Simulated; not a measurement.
# H16, PBE: a self-consistent calculation at fixed positions

Program: an electronic-structure code (development build), plane waves with its own PAW datasets. The cell is a slab in vacuum. It was generated, and needn't be a real material.

## Input

Lengths are in Å, energies in eV and positions fractional. Keys for the starting density, mixing and convergence are left out.

```yaml
crystal:
  lattice:
    - [5.310488, 0.0, 0.0]
    - [0.195022, 7.431429, 0.0]
    - [0.0, 0.0, 26.937226]
  atoms:
    - { symbol: H, position: [0.997973, 0.131532, 0.029656] }
    - { symbol: H, position: [0.018623, 0.621718, 0.16954] }
    - { symbol: H, position: [0.055707, 0.136914, 0.301985] }
    - { symbol: H, position: [0.034144, 0.621178, 0.446258] }
    - { symbol: H, position: [0.053776, 0.598854, 0.032953] }
    - { symbol: H, position: [0.038429, 0.134329, 0.167952] }
    - { symbol: H, position: [0.026211, 0.641493, 0.306419] }
    - { symbol: H, position: [0.088304, 0.116602, 0.44165] }
    - { symbol: H, position: [0.479305, 0.892345, 0.099799] }
    - { symbol: H, position: [0.535256, 0.366775, 0.236377] }
    - { symbol: H, position: [0.519594, 0.869577, 0.376425] }
    - { symbol: H, position: [0.591602, 0.397165, 0.505903] }
    - { symbol: H, position: [0.511044, 0.380788, 0.097682] }
    - { symbol: H, position: [0.511099, 0.879153, 0.231428] }
    - { symbol: H, position: [0.571418, 0.391525, 0.370195] }
    - { symbol: H, position: [0.537273, 0.835636, 0.510974] }
kpoints:
  mp_grid: { grid: [4, 3, 1], shift: [0.0, 0.0, 0.0] }
magnetization:
  spin_polarized: false
scf:
  occupations: { method: fermi_dirac }
  lower_state_search: "off"
hamiltonian:
  pseudopotentials: { kind: paw }
  xc: pbe
basis:
  ecutwfc: 420
```

## Result

- Free energy: -205.0570 eV per cell, -12.8161 eV per atom (its zero depends on the PAW datasets)
- Energy extrapolated to zero smearing: -204.5479 eV per cell
- Valence electrons: 16
- k-points at the start of the run: 7
- Spin: not polarised

Electrons near each atom are the smooth valence density's integral over a sphere (radii in Å: H 0.66). The spheres may overlap, only waves up to 11 Å⁻¹ are summed, and the values aren't ionic charges.

| Atom | Electrons |
|---|---|
| H 1 | 0.40 |
| H 2 | 0.40 |
| H 3 | 0.40 |
| H 4 | 0.39 |
| H 5 | 0.40 |
| H 6 | 0.39 |
| H 7 | 0.40 |
| H 8 | 0.40 |
| H 9 | 0.40 |
| H 10 | 0.40 |
| H 11 | 0.40 |
| H 12 | 0.40 |
| H 13 | 0.39 |
| H 14 | 0.40 |
| H 15 | 0.40 |
| H 16 | 0.40 |

Long-wave Fourier components of the smooth valence density, as its integral over the cell times exp(-iG·r), in electrons:

| h k l | d, Å | Re | Im |
|---|---|---|---|
| 0 0 1 | 26.937 | -1.16 | -9.11 |
| 0 0 2 | 13.469 | 1.36 | -0.41 |
| 0 0 3 | 8.979 | -1.21 | -2.60 |
| 0 1 0 | 7.431 | -0.41 | 0.08 |
| 0 1 1 | 7.164 | 0.10 | -0.54 |
| 0 1 -1 | 7.164 | 0.34 | -0.61 |
| 0 0 4 | 6.734 | 1.26 | -0.48 |
| 0 1 2 | 6.507 | -0.51 | 0.18 |
| 0 1 -2 | 6.507 | -0.23 | 0.26 |
| 0 1 3 | 5.725 | 0.03 | -0.26 |
| 0 1 -3 | 5.725 | 0.05 | -0.44 |
| 0 0 5 | 5.387 | -0.83 | -1.26 |
| 1 0 0 | 5.309 | -0.01 | -0.32 |
| 1 0 1 | 5.208 | 1.03 | -0.79 |

This state isn't known to be the ground state.
